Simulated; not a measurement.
# Os4Si4La2, r2SCAN: a self-consistent calculation at fixed positions

Program: an electronic-structure code (development build), plane waves with its own PAW datasets. The cell is a slab in vacuum. It was generated, and needn't be a real material.

## Input

Lengths are in Å, energies in eV and positions fractional. Keys for the starting density, mixing and convergence are left out.

```yaml
crystal:
  lattice:
    - [4.169037, 0.0, 0.0]
    - [2.048039, 5.322461, 0.0]
    - [0.0, 0.0, 23.5845116]
  atoms:
    - { symbol: Os, position: [0.139128, 0.735666, 0.48574158], spin: 2.0 }
    - { symbol: Os, position: [0.022659, 0.05363, 0.63959398], spin: -2.0 }
    - { symbol: Os, position: [0.738479, 0.588085, 0.40250743], spin: 2.0 }
    - { symbol: Os, position: [0.598014, 0.883834, 0.55956179], spin: -2.0 }
    - { symbol: Si, position: [0.280519, 0.37262, 0.41998112] }
    - { symbol: Si, position: [0.170425, 0.673702, 0.58831173] }
    - { symbol: Si, position: [0.504403, 0.021454, 0.46763556] }
    - { symbol: Si, position: [0.396693, 0.259811, 0.62120486] }
    - { symbol: La, position: [0.96024, 0.05733, 0.36040602] }
    - { symbol: La, position: [0.932025, 0.324451, 0.52916651] }
kpoints:
  mp_grid: { grid: [5, 4, 1], shift: [0.5, 0.5, 0.0] }
magnetization:
  spin_polarized: true
scf:
  occupations: { method: cold, width: 0.0148 }
hamiltonian:
  pseudopotentials: { kind: paw }
  xc: r2scan
efield:
  axis: 3
  dipole_correction: true
basis:
  ecutwfc: 500
```

## Result

- Free energy: -60673.8211 eV per cell, -6067.3821 eV per atom (its zero depends on the PAW datasets)
- Energy extrapolated to zero smearing: -60673.8211 eV per cell
- Valence electrons: 102
- k-points at the start of the run: 10
- Spin: collinear
- Total spin moment of the cell: about 0.2 μB

Electrons near each atom are the smooth valence density's integral over a sphere (radii in Å: Os 1.40, Si 1.40, La 1.40). The spheres may overlap, only waves up to 11 Å⁻¹ are summed, and the values aren't ionic charges. The spin moments are the program's own, from other spheres that don't overlap.

| Atom | Electrons | Spin moment, μB |
|---|---|---|
| Os 1 | 14.97 | 0.07 |
| Os 2 | 14.91 | 0.01 |
| Os 3 | 14.92 | 0.02 |
| Os 4 | 15.17 | 0.08 |
| Si 5 | 4.15 | 0.00 |
| Si 6 | 4.05 | 0.00 |
| Si 7 | 3.98 | 0.00 |
| Si 8 | 3.86 | 0.00 |
| La 9 | 8.22 | 0.00 |
| La 10 | 8.44 | 0.00 |

Long-wave Fourier components of the smooth valence density, as its integral over the cell times exp(-iG·r), in electrons:

| h k l | d, Å | Re | Im |
|---|---|---|---|
| 0 0 1 | 23.584 | -84.6 | 3.25 |
| 0 0 2 | 11.792 | 43.8 | -4.37 |
| 0 0 3 | 7.862 | -4.17 | 3.11 |
| 0 0 4 | 5.896 | -15.1 | -1.46 |
| 0 1 0 | 5.322 | 12.6 | 12.6 |
| 0 1 1 | 5.192 | -3.38 | -0.34 |
| 0 1 -1 | 5.192 | -11.7 | -27.2 |
| 0 1 2 | 4.851 | -8.84 | -4.79 |
| 0 1 -2 | 4.851 | 2.46 | 36.2 |
| 0 0 5 | 4.717 | 12.1 | 1.95 |
| 0 1 3 | 4.407 | 14.0 | 3.80 |
| 0 1 -3 | 4.407 | 6.28 | -33.6 |
| 0 1 4 | 3.951 | -8.00 | -0.84 |
| 0 1 -4 | 3.951 | -7.12 | 20.0 |

This state isn't known to be the ground state.
